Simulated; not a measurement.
# Tb2Mg2, PBE: a self-consistent calculation at fixed positions

Program: an electronic-structure code (development build), plane waves with its own PAW datasets. The cell matches entry 1522842 of the Crystallography Open Database, at 0.979 times its volume per atom.

## Input

Lengths are in Å, energies in eV and positions fractional. Keys for the starting density, mixing and convergence are left out.

```yaml
crystal:
  lattice:
    - [3.75088278, 0.0, 3.75088278]
    - [0.0, 3.75088278, 0.0]
    - [3.75088278, 0.0, -3.75088278]
  atoms:
    - { symbol: Tb, position: [0.0, 0.5, 0.5], spin: 6.0 }
    - { symbol: Tb, position: [0.5, 0.5, 0.0], spin: 6.0 }
    - { symbol: Mg, position: [0.0, 0.0, 0.0], spin: 0.0 }
    - { symbol: Mg, position: [0.5, 0.0, 0.5], spin: 0.0 }
kpoints:
  mp_grid: { grid: [4, 5, 4], shift: [0.0, 0.0, 0.0] }
magnetization:
  spin_polarized: true
scf:
  occupations: { method: fermi_dirac, width: 0.1163 }
hamiltonian:
  pseudopotentials: { kind: paw }
  xc: pbe
basis:
  ecutwfc: 420
```

## Result

- Free energy: -23735.5673 eV per cell, -5933.8918 eV per atom (its zero depends on the PAW datasets)
- Energy extrapolated to zero smearing: -23735.2872 eV per cell
- Valence electrons: 58
- k-points at the start of the run: 42 (the crystal's symmetry wasn't imposed)
- Spin: collinear
- Total spin moment of the cell: about 12.4 μB

Electrons near each atom are the smooth valence density's integral over a sphere (radii in Å: Tb 1.40, Mg 1.40). The spheres may overlap, only waves up to 11 Å⁻¹ are summed, and the values aren't ionic charges. The spin moments are the program's own, from other spheres that don't overlap.

| Atom | Electrons | Spin moment, μB |
|---|---|---|
| Tb 1 | 16.76 | 5.96 |
| Tb 2 | 16.76 | 5.96 |
| Mg 3 | 9.01 | 0.03 |
| Mg 4 | 9.01 | 0.03 |

Long-wave Fourier components of the smooth valence density, as its integral over the cell times exp(-iG·r), in electrons:

| h k l | d, Å | Re | Im |
|---|---|---|---|
| 0 1 0 | 3.751 | -11.1 | 0.00 |
| 1 0 1 | 3.751 | -11.1 | 0.00 |
| 1 0 -1 | 3.751 | -11.1 | 0.00 |
| 0 0 2 | 2.652 | 34.1 | 0.00 |
| 1 1 1 | 2.652 | 34.1 | 0.00 |
| 1 1 -1 | 2.652 | 34.1 | 0.00 |
| 1 -1 1 | 2.652 | 34.1 | 0.00 |
| 1 -1 -1 | 2.652 | 34.1 | 0.00 |
| 2 0 0 | 2.652 | 34.1 | 0.00 |
| 0 1 2 | 2.166 | -5.09 | 0.00 |
| 0 1 -2 | 2.166 | -5.09 | 0.00 |
| 2 1 0 | 2.166 | -5.09 | 0.00 |
| 2 -1 0 | 2.166 | -5.09 | 0.00 |
| 0 2 0 | 1.875 | 25.1 | 0.00 |

This state isn't known to be the ground state. An open f shell has many self-consistent states, and a run often ends in a higher one.
